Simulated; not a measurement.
# S4Te4, r2SCAN: a self-consistent calculation at fixed positions

Program: an electronic-structure code (development build), plane waves with its own PAW datasets. The cell is a known structure type with other elements put in, at an estimated volume. It was generated, and needn't be a real material.

## Input

Lengths are in Å, energies in eV and positions fractional. Keys for the starting density, mixing and convergence are left out.

```yaml
crystal:
  lattice:
    - [5.081861, 0.0, 0.0]
    - [0.0, 5.464234, 0.0]
    - [1.936189, 0.0, 8.883117]
  atoms:
    - { symbol: S, position: [0.142, 0.397, 0.168] }
    - { symbol: S, position: [0.358, 0.897, 0.332] }
    - { symbol: S, position: [0.858, 0.603, 0.832] }
    - { symbol: S, position: [0.642, 0.103, 0.668] }
    - { symbol: Te, position: [0.222, 0.044, 0.146] }
    - { symbol: Te, position: [0.278, 0.544, 0.354] }
    - { symbol: Te, position: [0.778, 0.956, 0.854] }
    - { symbol: Te, position: [0.722, 0.456, 0.646] }
kpoints:
  mp_grid: { grid: [4, 4, 2], shift: [0.0, 0.5, 0.5] }
magnetization:
  spin_polarized: false
scf:
  occupations: { method: gaussian, width: 0.154 }
  lower_state_search: "off"
hamiltonian:
  pseudopotentials: { kind: paw }
  xc: r2scan
total_charge: 1
basis:
  ecutwfc: 500
```

## Result

- Free energy: -31593.2726 eV per cell, -3949.1591 eV per atom (its zero depends on the PAW datasets)
- Energy extrapolated to zero smearing: -31593.2510 eV per cell
- Valence electrons: 87
- k-points at the start of the run: 8
- Spin: not polarised

Electrons near each atom are the smooth valence density's integral over a sphere (radii in Å: S 1.32, Te 1.40). The spheres may overlap, only waves up to 11 Å⁻¹ are summed, and the values aren't ionic charges.

| Atom | Electrons |
|---|---|
| S 1 | 6.08 |
| S 2 | 6.08 |
| S 3 | 6.08 |
| S 4 | 6.08 |
| Te 5 | 14.80 |
| Te 6 | 14.80 |
| Te 7 | 14.80 |
| Te 8 | 14.80 |

Long-wave Fourier components of the smooth valence density, as its integral over the cell times exp(-iG·r), in electrons:

| h k l | d, Å | Re | Im |
|---|---|---|---|
| 1 0 1 | 4.790 | -40.0 | 0.00 |
| 0 1 1 | 4.654 | 22.4 | 0.00 |
| 0 1 -1 | 4.654 | 22.4 | 0.00 |
| 0 0 2 | 4.442 | -20.9 | 0.00 |
| 1 0 -1 | 3.988 | 54.8 | 0.00 |
| 1 1 0 | 3.675 | 0.43 | 0.00 |
| 1 -1 0 | 3.675 | 0.43 | 0.00 |
| 1 1 1 | 3.602 | -16.1 | 0.00 |
| 1 -1 1 | 3.602 | 16.1 | 0.00 |
| 0 1 2 | 3.447 | -17.7 | 0.00 |
| 0 1 -2 | 3.447 | 17.7 | 0.00 |
| 1 1 -1 | 3.221 | -3.87 | 0.00 |
| 1 -1 -1 | 3.221 | 3.87 | 0.00 |
| 1 1 2 | 3.080 | -28.2 | 0.00 |

This state isn't known to be the ground state.
